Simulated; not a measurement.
# EuCa7F16, PBE +U: a self-consistent calculation at fixed positions

Program: an electronic-structure code (development build), plane waves with its own PAW datasets. The cell is a crystal's, with a point defect. It was generated, and needn't be a real material.

## Input

Lengths are in Å, energies in eV and positions fractional. Keys for the starting density, mixing and convergence are left out.

```yaml
crystal:
  lattice:
    - [0.0, 5.48960605, 5.48960605]
    - [5.48960605, 0.0, 5.48960605]
    - [5.48960605, 5.48960605, 0.0]
  atoms:
    - { symbol: Eu, position: [0.0, 0.0, 0.0], spin: 7.0 }
    - { symbol: Ca, position: [0.0, 0.0, 0.5] }
    - { symbol: Ca, position: [0.0, 0.5, 0.0] }
    - { symbol: Ca, position: [0.0, 0.5, 0.5] }
    - { symbol: Ca, position: [0.5, 0.0, 0.0] }
    - { symbol: Ca, position: [0.5, 0.0, 0.5] }
    - { symbol: Ca, position: [0.5, 0.5, 0.0] }
    - { symbol: Ca, position: [0.5, 0.5, 0.5] }
    - { symbol: F, position: [0.125, 0.125, 0.125] }
    - { symbol: F, position: [0.125, 0.125, 0.625] }
    - { symbol: F, position: [0.125, 0.625, 0.125] }
    - { symbol: F, position: [0.125, 0.625, 0.625] }
    - { symbol: F, position: [0.625, 0.125, 0.125] }
    - { symbol: F, position: [0.625, 0.125, 0.625] }
    - { symbol: F, position: [0.625, 0.625, 0.125] }
    - { symbol: F, position: [0.625, 0.625, 0.625] }
    - { symbol: F, position: [0.375, 0.375, 0.375] }
    - { symbol: F, position: [0.375, 0.375, 0.875] }
    - { symbol: F, position: [0.375, 0.875, 0.375] }
    - { symbol: F, position: [0.375, 0.875, 0.875] }
    - { symbol: F, position: [0.875, 0.375, 0.375] }
    - { symbol: F, position: [0.875, 0.375, 0.875] }
    - { symbol: F, position: [0.875, 0.875, 0.375] }
    - { symbol: F, position: [0.875, 0.875, 0.875] }
kpoints:
  mp_grid: { grid: [3, 3, 3], shift: [0.0, 0.0, 0.0] }
magnetization:
  spin_polarized: true
scf:
  occupations: { method: gaussian, width: 0.0167 }
hamiltonian:
  pseudopotentials: { kind: paw }
  xc: pbe
  hubbard:
    projectors: all-electron-ortho-atomic
    sites: [{ species: Eu, l: f, u_eff: 5.9 }]
basis:
  ecutwfc: 420
```

## Result

- Free energy: -34466.8856 eV per cell, -1436.1202 eV per atom (its zero depends on the PAW datasets)
- Energy extrapolated to zero smearing: -34466.8856 eV per cell
- Valence electrons: 199
- k-points at the start of the run: 4
- Spin: collinear
- Total spin moment of the cell: about 7.0 μB

Electrons near each atom are the smooth valence density's integral over a sphere (radii in Å: Eu 1.40, Ca 1.40, F 0.96). The spheres may overlap, only waves up to 11 Å⁻¹ are summed, and the values aren't ionic charges. The spin moments are the program's own, from other spheres that don't overlap.

| Atom | Electrons | Spin moment, μB |
|---|---|---|
| Eu 1 | 15.06 | 6.70 |
| Ca 2 | 8.49 | 0.00 |
| Ca 3 | 8.49 | 0.00 |
| Ca 4 | 8.49 | 0.00 |
| Ca 5 | 8.49 | 0.00 |
| Ca 6 | 8.49 | 0.00 |
| Ca 7 | 8.49 | 0.00 |
| Ca 8 | 8.50 | 0.00 |
| F 9 | 6.75 | 0.00 |
| F 10 | 6.75 | 0.00 |
| F 11 | 6.75 | 0.00 |
| F 12 | 6.74 | 0.00 |
| F 13 | 6.75 | 0.00 |
| F 14 | 6.74 | 0.00 |
| F 15 | 6.74 | 0.00 |
| F 16 | 6.74 | 0.00 |
| F 17 | 6.74 | 0.00 |
| F 18 | 6.74 | 0.00 |
| F 19 | 6.74 | 0.00 |
| F 20 | 6.75 | 0.00 |
| F 21 | 6.74 | 0.00 |
| F 22 | 6.75 | 0.00 |
| F 23 | 6.75 | 0.00 |
| F 24 | 6.75 | 0.00 |

Eigenvalues of the Hubbard occupation matrices (spin up; spin down):

- Eu 1 4f: 0.99 0.99 0.99 1.00 1.00 1.00 1.00; 0.00 0.00 0.00 0.00 0.00 0.00 0.01

Long-wave Fourier components of the smooth valence density, as its integral over the cell times exp(-iG·r), in electrons:

| h k l | d, Å | Re | Im |
|---|---|---|---|
| 0 0 1 | 6.339 | 6.22 | 0.00 |
| 0 1 0 | 6.339 | 6.22 | 0.00 |
| 1 0 0 | 6.339 | 6.22 | 0.00 |
| 1 1 1 | 6.339 | 6.22 | 0.00 |
| 0 1 1 | 5.490 | 5.98 | 0.00 |
| 1 0 1 | 5.490 | 5.98 | 0.00 |
| 1 1 0 | 5.490 | 5.98 | 0.00 |
| 0 1 -1 | 3.882 | 5.18 | 0.00 |
| 1 0 -1 | 3.882 | 5.18 | 0.00 |
| 1 1 2 | 3.882 | 5.18 | 0.00 |
| 1 2 1 | 3.882 | 5.18 | 0.00 |
| 1 -1 0 | 3.882 | 5.18 | 0.00 |
| 2 1 1 | 3.882 | 5.18 | 0.00 |
| 0 1 2 | 3.310 | 4.65 | 0.00 |

This state isn't known to be the ground state.
